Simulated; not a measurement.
# Ca4Al7B9, r2SCAN: a self-consistent calculation at fixed positions

Program: an electronic-structure code (development build), plane waves with its own PAW datasets. The cell is a crystal's, with a point defect. It was generated, and needn't be a real material.

## Input

Lengths are in Å, energies in eV and positions fractional. Keys for the starting density, mixing and convergence are left out.

```yaml
crystal:
  lattice:
    - [5.940823, 3.507968, 0.031916]
    - [-3.770131, 6.686122, -0.121665]
    - [0.080229, -0.075203, 6.603813]
  atoms:
    - { symbol: Ca, position: [0.008309, 0.00088, 0.995614] }
    - { symbol: Ca, position: [0.007275, 0.495741, 0.99374] }
    - { symbol: Ca, position: [0.502255, 0.744139, 0.982376] }
    - { symbol: Ca, position: [0.509877, 0.240768, 0.998238] }
    - { symbol: Al, position: [0.17232, 0.244159, 0.610803] }
    - { symbol: Al, position: [0.177954, 0.776008, 0.632458] }
    - { symbol: Al, position: [0.661526, 0.010543, 0.623121] }
    - { symbol: Al, position: [0.652491, 0.494984, 0.65426] }
    - { symbol: Al, position: [0.312035, 0.502118, 0.369999] }
    - { symbol: Al, position: [0.331556, 0.006171, 0.361062] }
    - { symbol: Al, position: [0.831758, 0.279282, 0.36027] }
    - { symbol: B, position: [0.825053, 0.748462, 0.366134] }
    - { symbol: B, position: [0.171007, 0.244736, 0.261841] }
    - { symbol: B, position: [0.161713, 0.747921, 0.297915] }
    - { symbol: B, position: [0.672099, 0.999584, 0.257268] }
    - { symbol: B, position: [0.668566, 0.502281, 0.266135] }
    - { symbol: B, position: [0.317522, 0.484499, 0.729639] }
    - { symbol: B, position: [0.338742, 0.985408, 0.738842] }
    - { symbol: B, position: [0.822239, 0.263477, 0.725554] }
    - { symbol: B, position: [0.841566, 0.743442, 0.744486] }
kpoints:
  mp_grid: { grid: [3, 3, 3], shift: [0.5, 0.0, 0.5] }
magnetization:
  spin_polarized: false
scf:
  occupations: { method: fermi_dirac }
  lower_state_search: "off"
hamiltonian:
  pseudopotentials: { kind: paw }
  xc: r2scan
basis:
  ecutwfc: 500
```

## Result

- Free energy: -12472.1552 eV per cell, -623.6078 eV per atom (its zero depends on the PAW datasets)
- Energy extrapolated to zero smearing: -12471.9695 eV per cell
- Valence electrons: 88
- k-points at the start of the run: 14
- Spin: not polarised

Electrons near each atom are the smooth valence density's integral over a sphere (radii in Å: Ca 1.40, Al 1.40, B 1.15). The spheres may overlap, only waves up to 11 Å⁻¹ are summed, and the values aren't ionic charges.

| Atom | Electrons |
|---|---|
| Ca 1 | 8.43 |
| Ca 2 | 8.44 |
| Ca 3 | 8.45 |
| Ca 4 | 8.46 |
| Al 5 | 2.16 |
| Al 6 | 2.25 |
| Al 7 | 2.00 |
| Al 8 | 2.13 |
| Al 9 | 2.14 |
| Al 10 | 2.17 |
| Al 11 | 2.14 |
| B 12 | 2.12 |
| B 13 | 2.62 |
| B 14 | 2.54 |
| B 15 | 2.41 |
| B 16 | 2.47 |
| B 17 | 2.55 |
| B 18 | 2.64 |
| B 19 | 2.58 |
| B 20 | 2.40 |

Long-wave Fourier components of the smooth valence density, as its integral over the cell times exp(-iG·r), in electrons:

| h k l | d, Å | Re | Im |
|---|---|---|---|
| 0 1 0 | 7.671 | -0.09 | -0.26 |
| 1 0 0 | 6.898 | 0.12 | -0.25 |
| 0 0 1 | 6.601 | 20.1 | 1.20 |
| 1 1 0 | 5.181 | -0.71 | -0.38 |
| 0 1 -1 | 5.085 | 0.80 | -0.44 |
| 1 -1 0 | 5.078 | -0.59 | -0.91 |
| 0 1 1 | 4.926 | -0.20 | -0.91 |
| 1 0 1 | 4.793 | 0.09 | -0.71 |
| 1 0 -1 | 4.746 | -0.95 | 1.44 |
| 1 1 -1 | 4.104 | -0.77 | -1.38 |
| 1 -1 1 | 4.082 | -0.77 | -0.54 |
| 1 1 1 | 4.048 | 1.03 | 0.40 |
| 1 -1 -1 | 3.971 | 0.12 | 1.61 |
| 0 2 0 | 3.836 | -0.56 | 0.16 |

This state isn't known to be the ground state.
